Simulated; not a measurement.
# BeCu, r2SCAN: a self-consistent calculation at fixed positions

Program: an electronic-structure code (development build), plane waves with its own PAW datasets. The cell is a known structure type with other elements put in, at an estimated volume. It was generated, and needn't be a real material.

## Input

Lengths are in Å, energies in eV and positions fractional. Keys for the starting density, mixing and convergence are left out.

```yaml
crystal:
  lattice:
    - [2.860986, 0.0, 0.0]
    - [0.0, 2.860986, 0.0]
    - [0.0, 0.0, 2.602222]
  atoms:
    - { symbol: Be, position: [0.5, 0.5, 0.5] }
    - { symbol: Cu, position: [0.0, 0.0, 0.0] }
kpoints:
  mp_grid: { grid: [6, 6, 7], shift: [0.5, 0.5, 0.5] }
magnetization:
  spin_polarized: false
scf:
  occupations: { method: gaussian, width: 0.0344 }
  lower_state_search: "off"
hamiltonian:
  pseudopotentials: { kind: paw }
  xc: r2scan
basis:
  ecutwfc: 500
```

## Result

- Free energy: -6724.6796 eV per cell, -3362.3398 eV per atom (its zero depends on the PAW datasets)
- Energy extrapolated to zero smearing: -6724.6793 eV per cell
- Valence electrons: 21
- k-points at the start of the run: 24
- Spin: not polarised

Electrons near each atom are the smooth valence density's integral over a sphere (radii in Å: Be 1.31, Cu 1.40). The spheres may overlap, only waves up to 11 Å⁻¹ are summed, and the values aren't ionic charges.

| Atom | Electrons |
|---|---|
| Be 1 | 1.96 |
| Cu 2 | 18.82 |

Long-wave Fourier components of the smooth valence density, as the integral over the cell of the density times exp(-iG·r), in electrons:

| h k l | d, Å | Re | Im |
|---|---|---|---|
| 0 1 0 | 2.861 | 13.8 | 0.00 |
| 1 0 0 | 2.861 | 13.8 | 0.00 |
| 0 0 1 | 2.602 | 13.2 | 0.00 |
| 1 1 0 | 2.023 | 11.4 | 0.00 |
| 1 -1 0 | 2.023 | 11.4 | 0.00 |
| 0 1 1 | 1.925 | 11.0 | 0.00 |
| 0 1 -1 | 1.925 | 11.0 | 0.00 |
| 1 0 1 | 1.925 | 11.0 | 0.00 |
| 1 0 -1 | 1.925 | 11.0 | 0.00 |
| 1 1 1 | 1.597 | 9.29 | 0.00 |
| 1 1 -1 | 1.597 | 9.29 | 0.00 |
| 1 -1 1 | 1.597 | 9.29 | 0.00 |
| 1 -1 -1 | 1.597 | 9.29 | 0.00 |
| 0 2 0 | 1.431 | 8.07 | 0.00 |

This state isn't known to be the ground state.
